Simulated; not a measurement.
# Mg2Li6P2, PBE: a self-consistent calculation at fixed positions

Program: an electronic-structure code (development build), plane waves with its own PAW datasets. The cell is a known structure type with other elements put in, then strained and with its atoms displaced. It was generated, and needn't be a real material.

## Input

Lengths are in Å, energies in eV and positions fractional. Keys for the starting density, mixing and convergence are left out.

```yaml
crystal:
  lattice:
    - [5.512146, 0.006344, -0.04854]
    - [-2.750579, 4.731099, 0.031784]
    - [-0.054683, -3.147058, 5.682508]
  atoms:
    - { symbol: Mg, position: [0.165621, 0.340837, 0.51095] }
    - { symbol: Mg, position: [0.829738, 0.660894, 0.49518] }
    - { symbol: Li, position: [0.404799, 0.156939, 0.246903] }
    - { symbol: Li, position: [0.088552, 0.499627, 0.251346] }
    - { symbol: Li, position: [0.748881, 0.833523, 0.250749] }
    - { symbol: Li, position: [0.591157, 0.842314, 0.754997] }
    - { symbol: Li, position: [0.905294, 0.499078, 0.751301] }
    - { symbol: Li, position: [0.256675, 0.164399, 0.754458] }
    - { symbol: P, position: [0.432513, 0.887823, 0.336594] }
    - { symbol: P, position: [0.542394, 0.103965, 0.659273] }
kpoints:
  mp_grid: { grid: [4, 4, 3], shift: [0.5, 0.5, 0.0] }
magnetization:
  spin_polarized: false
scf:
  occupations: { method: fermi_dirac }
  lower_state_search: "off"
hamiltonian:
  pseudopotentials: { kind: paw }
  xc: pbe
basis:
  ecutwfc: 420
```

## Result

- Free energy: -6576.4604 eV per cell, -657.6460 eV per atom (its zero depends on the PAW datasets)
- Energy extrapolated to zero smearing: -6576.4058 eV per cell
- Valence electrons: 48
- k-points at the start of the run: 24
- Spin: not polarised

Electrons near each atom are the smooth valence density's integral over a sphere (radii in Å: Mg 1.40, Li 1.40, P 1.39). The spheres may overlap, only waves up to 11 Å⁻¹ are summed, and the values aren't ionic charges.

| Atom | Electrons |
|---|---|
| Mg 1 | 9.19 |
| Mg 2 | 9.20 |
| Li 3 | 3.46 |
| Li 4 | 3.52 |
| Li 5 | 3.31 |
| Li 6 | 3.39 |
| Li 7 | 3.41 |
| Li 8 | 3.52 |
| P 9 | 5.47 |
| P 10 | 5.48 |

Long-wave Fourier components of the smooth valence density, as its integral over the cell times exp(-iG·r), in electrons:

| h k l | d, Å | Re | Im |
|---|---|---|---|
| 0 0 1 | 5.687 | -21.5 | 0.28 |
| 1 -1 0 | 4.604 | 1.62 | -0.34 |
| 1 0 0 | 4.576 | 1.89 | -0.36 |
| 0 1 -1 | 4.558 | 1.89 | -0.03 |
| 1 0 -1 | 4.187 | -3.46 | 0.15 |
| 0 1 0 | 4.145 | -3.60 | 0.17 |
| 1 -1 1 | 4.126 | -3.18 | 0.22 |
| 1 -1 -1 | 3.203 | -5.56 | -0.19 |
| 0 1 -2 | 3.164 | -5.77 | -0.23 |
| 1 0 1 | 3.157 | -6.16 | -0.06 |
| 0 0 2 | 2.843 | 1.09 | -0.35 |
| 1 0 -2 | 2.793 | 8.49 | 0.42 |
| 0 1 1 | 2.772 | 8.57 | -0.18 |
| 2 -1 0 | 2.756 | 11.3 | 0.87 |

This state isn't known to be the ground state.
